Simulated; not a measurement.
# Cu4Sn6Hf2, a composed functional: a self-consistent calculation at fixed positions

Program: an electronic-structure code (development build), plane waves with its own PAW datasets. The cell is a known structure type with other elements put in, at an estimated volume. It was generated, and needn't be a real material.

## Input

Lengths are in Å, energies in eV and positions fractional. Keys for the starting density, mixing and convergence are left out.

```yaml
crystal:
  lattice:
    - [0.0, 3.879608, 0.0]
    - [9.659784, -1.939804, 0.0]
    - [0.86072, 0.0, -6.851738]
  atoms:
    - { symbol: Cu, position: [0.95292, 0.90584, 0.15249] }
    - { symbol: Cu, position: [0.04708, 0.09416, 0.84751] }
    - { symbol: Sn, position: [0.41779, 0.83558, 0.36739] }
    - { symbol: Sn, position: [0.58221, 0.16442, 0.63261] }
    - { symbol: Sn, position: [0.24833, 0.49666, 0.78522] }
    - { symbol: Sn, position: [0.75167, 0.50334, 0.21478] }
    - { symbol: Cu, position: [0.28786, 0.57572, 0.42929] }
    - { symbol: Cu, position: [0.71214, 0.42428, 0.57071] }
    - { symbol: Sn, position: [0.91672, 0.83344, 0.82037] }
    - { symbol: Sn, position: [0.08328, 0.16656, 0.17963] }
    - { symbol: Hf, position: [0.35375, 0.7075, 0.05456] }
    - { symbol: Hf, position: [0.64625, 0.2925, 0.94544] }
kpoints:
  mp_grid: { grid: [5, 2, 3], shift: [0.5, 0.5, 0.5] }
magnetization:
  spin_polarized: false
scf:
  occupations: { method: fermi_dirac }
  lower_state_search: "off"
hamiltonian:
  pseudopotentials: { kind: paw }
  xc: { exchange: r2scan, correlation: pbe }
basis:
  ecutwfc: 500
```

## Result

- Free energy: -94207.9396 eV per cell, -7850.6616 eV per atom (its zero depends on the PAW datasets)
- Energy extrapolated to zero smearing: -94207.8085 eV per cell
- Valence electrons: 212
- k-points at the start of the run: 15
- Spin: not polarised

Electrons near each atom are the smooth valence density's integral over a sphere (radii in Å: Cu 1.40, Sn 1.40, Hf 1.40). The spheres may overlap, only waves up to 11 Å⁻¹ are summed, and the values aren't ionic charges.

| Atom | Electrons |
|---|---|
| Cu 1 | 18.89 |
| Cu 2 | 18.89 |
| Sn 3 | 12.41 |
| Sn 4 | 12.41 |
| Sn 5 | 12.49 |
| Sn 6 | 12.49 |
| Cu 7 | 18.86 |
| Cu 8 | 18.86 |
| Sn 9 | 12.44 |
| Sn 10 | 12.44 |
| Hf 11 | 24.21 |
| Hf 12 | 24.21 |

Long-wave Fourier components of the smooth valence density, as its integral over the cell times exp(-iG·r), in electrons:

| h k l | d, Å | Re | Im |
|---|---|---|---|
| 0 1 0 | 9.585 | -14.9 | 0.00 |
| 0 0 1 | 6.852 | 32.4 | 0.00 |
| 0 1 1 | 5.935 | 60.2 | 0.00 |
| 0 1 -1 | 5.272 | -9.05 | 0.00 |
| 0 2 0 | 4.792 | -4.41 | 0.00 |
| 0 2 1 | 4.179 | -34.3 | 0.00 |
| 1 0 0 | 3.803 | -0.96 | 0.00 |
| 1 -1 0 | 3.803 | -0.96 | 0.00 |
| 0 2 -1 | 3.716 | -38.3 | 0.00 |
| 0 0 2 | 3.426 | 8.39 | 0.00 |
| 0 1 2 | 3.361 | -22.7 | 0.00 |
| 1 0 1 | 3.360 | 6.48 | 0.00 |
| 1 -1 -1 | 3.360 | 6.47 | 0.00 |
| 1 1 0 | 3.316 | 72.4 | 0.00 |

This state isn't known to be the ground state.
